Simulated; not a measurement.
# O6B2Cs2Na3Tl, PBE: a self-consistent calculation at fixed positions

Program: an electronic-structure code (development build), plane waves with its own PAW datasets. The cell is a crystal's, with a point defect. It was generated, and needn't be a real material.

## Input

Lengths are in Å, energies in eV and positions fractional. Keys for the starting density, mixing and convergence are left out.

```yaml
crystal:
  lattice:
    - [6.441165, -0.043642, -0.020834]
    - [-0.040391, 5.704455, 0.072716]
    - [-0.018631, 0.070259, 5.662204]
  atoms:
    - { symbol: O, position: [0.243325, 0.936091, 0.650255] }
    - { symbol: O, position: [0.246959, 0.536469, 0.61082] }
    - { symbol: O, position: [0.712331, 0.033246, 0.352582] }
    - { symbol: O, position: [0.761352, 0.432719, 0.367494] }
    - { symbol: B, position: [0.256549, 0.745127, 0.774157] }
    - { symbol: B, position: [0.748019, 0.25867, 0.240396] }
    - { symbol: O, position: [0.249097, 0.745633, 0.00617] }
    - { symbol: O, position: [0.738242, 0.235967, 0.964677] }
    - { symbol: Cs, position: [0.759738, 0.735599, 0.855004] }
    - { symbol: Cs, position: [0.240547, 0.263662, 0.110116] }
    - { symbol: Na, position: [0.483219, 0.763008, 0.365545] }
    - { symbol: Tl, position: [0.004124, 0.744734, 0.362617] }
    - { symbol: Na, position: [0.95341, 0.221757, 0.63826] }
    - { symbol: Na, position: [0.502402, 0.256535, 0.653773] }
kpoints:
  mp_grid: { grid: [3, 3, 3], shift: [0.0, 0.5, 0.5] }
magnetization:
  spin_polarized: false
scf:
  occupations: { method: fermi_dirac, width: 0.0342 }
  lower_state_search: "off"
hamiltonian:
  pseudopotentials: { kind: paw }
  xc: pbe
basis:
  ecutwfc: 420
```

## Result

- Free energy: -30968.6273 eV per cell, -2212.0448 eV per atom (its zero depends on the PAW datasets)
- Energy extrapolated to zero smearing: -30968.6273 eV per cell
- Valence electrons: 100
- k-points at the start of the run: 14
- Spin: not polarised

Electrons near each atom are the smooth valence density's integral over a sphere (radii in Å: O 0.95, B 1.15, Cs 1.40, Na 1.40, Tl 1.40). The spheres may overlap, only waves up to 11 Å⁻¹ are summed, and the values aren't ionic charges.

| Atom | Electrons |
|---|---|
| O 1 | 5.94 |
| O 2 | 5.73 |
| O 3 | 5.81 |
| O 4 | 5.99 |
| B 5 | 5.63 |
| B 6 | 5.20 |
| O 7 | 5.89 |
| O 8 | 5.69 |
| Cs 9 | 6.75 |
| Cs 10 | 6.74 |
| Na 11 | 8.47 |
| Tl 12 | 11.41 |
| Na 13 | 8.43 |
| Na 14 | 8.41 |

Long-wave Fourier components of the smooth valence density, as its integral over the cell times exp(-iG·r), in electrons:

| h k l | d, Å | Re | Im |
|---|---|---|---|
| 1 0 0 | 6.441 | 2.31 | 1.14 |
| 0 1 0 | 5.703 | 0.60 | 2.74 |
| 0 0 1 | 5.661 | -16.3 | 0.14 |
| 1 -1 0 | 4.299 | -15.1 | -1.48 |
| 1 0 -1 | 4.265 | -9.51 | -0.01 |
| 1 1 0 | 4.241 | 13.3 | 4.33 |
| 1 0 1 | 4.239 | 7.37 | -2.59 |
| 0 1 1 | 4.069 | 10.4 | -1.72 |
| 0 1 -1 | 3.968 | -10.4 | -2.81 |
| 1 -1 -1 | 3.462 | 0.34 | -2.21 |
| 1 1 1 | 3.418 | 0.15 | 3.76 |
| 1 -1 1 | 3.386 | 2.66 | 1.29 |
| 1 1 -1 | 3.371 | -1.36 | -4.59 |
| 2 0 0 | 3.220 | -10.9 | 1.92 |

This state isn't known to be the ground state.
